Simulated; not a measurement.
# HoTi, r2SCAN: a self-consistent calculation at fixed positions

Program: an electronic-structure code (development build), plane waves with its own PAW datasets. The cell is a known structure type with other elements put in, at an estimated volume. It was generated, and needn't be a real material.

## Input

Lengths are in Å, energies in eV and positions fractional. Keys for the starting density, mixing and convergence are left out.

```yaml
crystal:
  lattice:
    - [3.483307, 0.0, 0.0]
    - [0.0, 3.483307, 0.0]
    - [0.0, 0.0, 3.483307]
  atoms:
    - { symbol: Ho, position: [0.5, 0.5, 0.5] }
    - { symbol: Ti, position: [0.0, 0.0, 0.0] }
kpoints:
  mp_grid: { grid: [5, 5, 5], shift: [0.5, 0.5, 0.5] }
magnetization:
  spin_polarized: false
scf:
  occupations: { method: fermi_dirac }
  lower_state_search: standard
hamiltonian:
  pseudopotentials: { kind: paw }
  xc: r2scan
basis:
  ecutwfc: 500
```

## Result

- Free energy: -13831.5392 eV per cell, -6915.7696 eV per atom (its zero depends on the PAW datasets)
- Energy extrapolated to zero smearing: -13831.3632 eV per cell
- Valence electrons: 33
- k-points at the start of the run: 63 (the crystal's symmetry wasn't imposed)
- Spin: not polarised

Electrons near each atom are the smooth valence density's integral over a sphere (radii in Å: Ho 1.40, Ti 1.40). The spheres may overlap, only waves up to 11 Å⁻¹ are summed, and the values aren't ionic charges.

| Atom | Electrons |
|---|---|
| Ho 1 | 19.15 |
| Ti 2 | 10.78 |

Long-wave Fourier components of the smooth valence density, as its integral over the cell times exp(-iG·r), in electrons:

| h k l | d, Å | Re | Im |
|---|---|---|---|
| 0 0 1 | 3.483 | -6.77 | 0.00 |
| 0 1 0 | 3.483 | -6.77 | 0.00 |
| 1 0 0 | 3.483 | -6.77 | 0.00 |
| 0 1 1 | 2.463 | 17.6 | 0.00 |
| 0 1 -1 | 2.463 | 17.6 | 0.00 |
| 1 0 1 | 2.463 | 17.6 | 0.00 |
| 1 0 -1 | 2.463 | 17.6 | 0.00 |
| 1 1 0 | 2.463 | 17.6 | 0.00 |
| 1 -1 0 | 2.463 | 17.6 | 0.00 |
| 1 1 1 | 2.011 | -4.66 | 0.00 |
| 1 1 -1 | 2.011 | -4.66 | 0.00 |
| 1 -1 1 | 2.011 | -4.66 | 0.00 |
| 1 -1 -1 | 2.011 | -4.66 | 0.00 |
| 0 0 2 | 1.742 | 11.9 | 0.00 |

This state isn't known to be the ground state.
